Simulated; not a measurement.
# Cu2Cs2Li4O4, r2SCAN: a self-consistent calculation at fixed positions

Program: an electronic-structure code (development build), plane waves with its own PAW datasets. The cell is a known structure type with other elements put in, at an estimated volume. It was generated, and needn't be a real material.

## Input

Lengths are in Å, energies in eV and positions fractional. Keys for the starting density, mixing and convergence are left out.

```yaml
crystal:
  lattice:
    - [2.08087326, 6.24261979, -5.23752968]
    - [4.16174653, 0.0, 0.0]
    - [-2.08087326, 2.08087326, 5.23752968]
  atoms:
    - { symbol: Cu, position: [0.0, 0.0, 0.0] }
    - { symbol: Cu, position: [0.5, 0.0, 0.5] }
    - { symbol: Cs, position: [0.2095, 0.581, 0.3715] }
    - { symbol: Cs, position: [0.7095, 0.581, 0.8715] }
    - { symbol: Li, position: [0.367, 0.766, 0.899] }
    - { symbol: Li, position: [0.867, 0.766, 0.399] }
    - { symbol: Li, position: [0.117, 0.266, 0.649] }
    - { symbol: Li, position: [0.617, 0.266, 0.149] }
    - { symbol: O, position: [0.0835, 0.833, 0.7495] }
    - { symbol: O, position: [0.5835, 0.833, 0.2495] }
    - { symbol: O, position: [0.4205, 0.159, 0.7385] }
    - { symbol: O, position: [0.9205, 0.159, 0.2385] }
kpoints:
  mp_grid: { grid: [3, 5, 4], shift: [0.5, 0.0, 0.5] }
magnetization:
  spin_polarized: true
scf:
  occupations: { method: fermi_dirac }
hamiltonian:
  pseudopotentials: { kind: paw }
  xc: r2scan
basis:
  ecutwfc: 500
```

## Result

- Free energy: -27732.8519 eV per cell, -2311.0710 eV per atom (its zero depends on the PAW datasets)
- Energy extrapolated to zero smearing: -27732.8519 eV per cell
- Valence electrons: 92
- k-points at the start of the run: 30
- Spin: collinear, with every site's spin moment under 0.01 μB

Electrons near each atom are the smooth valence density's integral over a sphere (radii in Å: Cu 1.40, Cs 1.40, Li 1.40, O 0.95). The spheres may overlap, only waves up to 11 Å⁻¹ are summed, and the values aren't ionic charges.

| Atom | Electrons |
|---|---|
| Cu 1 | 19.97 |
| Cu 2 | 19.97 |
| Cs 3 | 6.83 |
| Cs 4 | 6.83 |
| Li 5 | 2.74 |
| Li 6 | 2.74 |
| Li 7 | 2.74 |
| Li 8 | 2.74 |
| O 9 | 5.71 |
| O 10 | 5.71 |
| O 11 | 5.76 |
| O 12 | 5.76 |

Long-wave Fourier components of the smooth valence density, as its integral over the cell times exp(-iG·r), in electrons:

| h k l | d, Å | Re | Im |
|---|---|---|---|
| 1 0 -1 | 5.237 | 21.0 | 8.98 |
| 0 1 0 | 3.868 | 35.0 | 4.66 |
| 1 1 -1 | 3.868 | 35.0 | -4.66 |
| 2 0 0 | 3.868 | 35.0 | -4.66 |
| 1 0 1 | 3.868 | 35.0 | 4.66 |
| 1 -1 1 | 2.943 | 45.3 | 0.00 |
| 2 1 0 | 2.943 | 45.3 | 0.00 |
| 1 -1 -1 | 2.675 | 10.6 | -3.27 |
| 2 1 -2 | 2.675 | 10.6 | -3.27 |
| 3 0 -1 | 2.675 | 10.6 | -3.27 |
| 0 0 2 | 2.675 | 10.6 | 3.27 |
| 2 0 -2 | 2.619 | 22.6 | 7.48 |
| 3 1 -1 | 2.566 | 28.2 | 5.18 |
| 2 -1 0 | 2.566 | 28.2 | 5.18 |

This state isn't known to be the ground state.
